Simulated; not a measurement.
# ScBr, PBE: a self-consistent calculation at fixed positions

Program: an electronic-structure code (development build), plane waves with its own PAW datasets. The cell is a known structure type with other elements put in, then strained and with its atoms displaced. It was generated, and needn't be a real material.

## Input

Lengths are in Å, energies in eV and positions fractional. Keys for the starting density, mixing and convergence are left out.

```yaml
crystal:
  lattice:
    - [0.041672, 2.81671, 2.838324]
    - [2.898554, -0.01034, 2.890335]
    - [2.824623, 2.794791, 0.063591]
  atoms:
    - { symbol: Sc, position: [0.014544, 0.989332, 0.980662] }
    - { symbol: Br, position: [0.487777, 0.505954, 0.492292] }
kpoints:
  mp_grid: { grid: [6, 5, 6], shift: [0.0, 0.0, 0.5] }
magnetization:
  spin_polarized: false
scf:
  occupations: { method: fermi_dirac }
  lower_state_search: "off"
hamiltonian:
  pseudopotentials: { kind: paw }
  xc: pbe
basis:
  ecutwfc: 420
```

## Result

- Free energy: -4920.1380 eV per cell, -2460.0690 eV per atom (its zero depends on the PAW datasets)
- Energy extrapolated to zero smearing: -4920.0988 eV per cell
- Valence electrons: 18
- k-points at the start of the run: 90
- Spin: not polarised

Electrons near each atom are the smooth valence density's integral over a sphere (radii in Å: Sc 1.40, Br 1.40). The spheres may overlap, only waves up to 11 Å⁻¹ are summed, and the values aren't ionic charges.

| Atom | Electrons |
|---|---|
| Sc 1 | 9.56 |
| Br 2 | 6.22 |

Long-wave Fourier components of the smooth valence density, as its integral over the cell times exp(-iG·r), in electrons:

| h k l | d, Å | Re | Im |
|---|---|---|---|
| 0 1 0 | 3.317 | 3.55 | 0.60 |
| 1 1 1 | 3.301 | 3.54 | 0.38 |
| 1 0 0 | 3.238 | 3.52 | -0.89 |
| 0 0 1 | 3.204 | 3.50 | 0.67 |
| 0 1 1 | 2.839 | 8.44 | 1.17 |
| 1 1 0 | 2.831 | 8.51 | -0.05 |
| 1 0 1 | 2.811 | 8.41 | 0.48 |
| 1 2 1 | 2.047 | 5.13 | 0.74 |
| 1 -1 0 | 2.009 | 4.93 | -0.56 |
| 2 1 1 | 1.999 | 4.92 | 0.15 |
| 0 1 -1 | 1.990 | 4.89 | -0.29 |
| 1 1 2 | 1.986 | 4.77 | 0.99 |
| 1 0 -1 | 1.965 | 4.67 | -0.83 |
| 0 2 1 | 1.734 | 2.98 | 0.83 |

This state isn't known to be the ground state.
